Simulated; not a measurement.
# Si2PrFe2, PBE: a self-consistent calculation at fixed positions

Program: an electronic-structure code (development build), plane waves with its own PAW datasets. The cell is a known structure type with other elements put in, then strained and with its atoms displaced. It was generated, and needn't be a real material.

## Input

Lengths are in Å, energies in eV and positions fractional. Keys for the starting density, mixing and convergence are left out.

```yaml
crystal:
  lattice:
    - [0.019414, 4.042397, -0.008195]
    - [4.068065, 0.019414, 0.001295]
    - [2.042049, 2.04161, -5.313978]
  atoms:
    - { symbol: Si, position: [0.440906, 0.387513, 0.206846] }
    - { symbol: Si, position: [0.633271, 0.652792, 0.758774] }
    - { symbol: Pr, position: [0.976298, 0.977022, 0.981015] }
    - { symbol: Fe, position: [0.720973, 0.24371, 0.474049] }
    - { symbol: Fe, position: [0.167382, 0.677243, 0.533746] }
kpoints:
  mp_grid: { grid: [5, 5, 4], shift: [0.0, 0.5, 0.5] }
magnetization:
  spin_polarized: false
scf:
  occupations: { method: fermi_dirac }
  lower_state_search: "off"
hamiltonian:
  pseudopotentials: { kind: paw }
  xc: pbe
basis:
  ecutwfc: 420
```

## Result

- Free energy: -17167.5632 eV per cell, -3433.5126 eV per atom (its zero depends on the PAW datasets)
- Energy extrapolated to zero smearing: -17167.3058 eV per cell
- Valence electrons: 53
- k-points at the start of the run: 50
- Spin: not polarised

Electrons near each atom are the smooth valence density's integral over a sphere (radii in Å: Si 1.40, Pr 1.40, Fe 1.40). The spheres may overlap, only waves up to 11 Å⁻¹ are summed, and the values aren't ionic charges.

| Atom | Electrons |
|---|---|
| Si 1 | 3.58 |
| Si 2 | 3.81 |
| Pr 3 | 10.45 |
| Fe 4 | 15.70 |
| Fe 5 | 15.72 |

Long-wave Fourier components of the smooth valence density, as its integral over the cell times exp(-iG·r), in electrons:

| h k l | d, Å | Re | Im |
|---|---|---|---|
| 0 0 1 | 5.311 | -17.6 | 1.95 |
| 0 1 0 | 3.800 | -0.28 | 0.10 |
| 0 1 1 | 3.798 | 4.59 | 2.14 |
| 1 0 1 | 3.783 | 5.12 | 2.50 |
| 1 0 0 | 3.773 | 8.48 | 3.34 |
| 1 1 1 | 2.881 | -11.8 | -10.5 |
| 1 -1 0 | 2.854 | -15.2 | -2.50 |
| 0 1 -1 | 2.671 | 13.5 | 2.14 |
| 0 1 2 | 2.670 | 8.34 | 2.47 |
| 1 0 2 | 2.669 | 0.90 | 0.36 |
| 1 0 -1 | 2.658 | -1.81 | -2.87 |
| 0 0 2 | 2.655 | 22.7 | -0.22 |
| 1 1 2 | 2.535 | 21.2 | 12.8 |
| 1 1 0 | 2.530 | 19.7 | 11.9 |

This state isn't known to be the ground state.
